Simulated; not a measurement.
# Cu2Sc2O4, PBE +U: a self-consistent calculation at fixed positions

Program: an electronic-structure code (development build), plane waves with its own PAW datasets. The cell matches entry 4000168 of the Crystallography Open Database, at 1.018 times its volume per atom.

## Input

Lengths are in Å, energies in eV and positions fractional. Keys for the starting density, mixing and convergence are left out.

```yaml
crystal:
  lattice:
    - [3.26708405, 0.0, 0.0]
    - [-1.63354203, 2.82938011, 0.0]
    - [0.0, 0.0, 11.50602772]
  atoms:
    - { symbol: Cu, position: [0.3333, 0.6667, 0.25] }
    - { symbol: Cu, position: [0.6666, 0.3333, 0.75] }
    - { symbol: Sc, position: [0.0, 0.0, 0.0] }
    - { symbol: Sc, position: [0.0, 0.0, 0.5] }
    - { symbol: O, position: [0.3333, 0.6667, 0.09] }
    - { symbol: O, position: [0.6666, 0.3333, 0.59] }
    - { symbol: O, position: [0.3333, 0.6667, 0.41] }
    - { symbol: O, position: [0.6667, 0.3334, 0.91] }
kpoints:
  mp_grid: { grid: [6, 6, 2], shift: [0.0, 0.0, 0.5] }
magnetization:
  spin_polarized: true
scf:
  occupations: { method: fermi_dirac, width: 0.0106 }
hamiltonian:
  pseudopotentials: { kind: paw }
  xc: pbe
  hubbard:
    projectors: all-electron-ortho-atomic
    sites: [{ species: Cu, l: d, u_eff: 1.97 }]
basis:
  ecutwfc: 420
```

## Result

- Free energy: -19800.1810 eV per cell, -2475.0226 eV per atom (its zero depends on the PAW datasets)
- Energy extrapolated to zero smearing: -19800.1810 eV per cell
- Valence electrons: 84
- k-points at the start of the run: 36
- Spin: collinear, with every site's spin moment under 0.01 μB

Electrons near each atom are the smooth valence density's integral over a sphere (radii in Å: Cu 1.40, Sc 1.40, O 0.95). The spheres may overlap, only waves up to 11 Å⁻¹ are summed, and the values aren't ionic charges.

| Atom | Electrons |
|---|---|
| Cu 1 | 18.96 |
| Cu 2 | 18.96 |
| Sc 3 | 9.84 |
| Sc 4 | 9.84 |
| O 5 | 5.74 |
| O 6 | 5.74 |
| O 7 | 5.74 |
| O 8 | 5.74 |

Long-wave Fourier components of the smooth valence density, as its integral over the cell times exp(-iG·r), in electrons:

| h k l | d, Å | Re | Im |
|---|---|---|---|
| 0 0 2 | 5.753 | -7.26 | 0.00 |
| 0 0 4 | 2.877 | 29.7 | 0.00 |
| 0 1 0 | 2.829 | -10.9 | 0.00 |
| 1 -1 0 | 2.829 | -10.9 | -0.01 |
| 1 0 0 | 2.829 | -10.9 | -0.01 |
| 0 1 1 | 2.748 | 32.0 | 0.00 |
| 0 1 -1 | 2.748 | -32.0 | 0.00 |
| 1 -1 1 | 2.748 | 32.0 | 0.01 |
| 1 -1 -1 | 2.748 | -32.0 | -0.01 |
| 1 0 1 | 2.748 | -32.0 | -0.01 |
| 1 0 -1 | 2.748 | 32.0 | 0.01 |
| 0 1 2 | 2.539 | 20.8 | 0.00 |
| 0 1 -2 | 2.539 | 20.8 | 0.00 |
| 1 -1 2 | 2.539 | 20.8 | 0.00 |

This state isn't known to be the ground state.
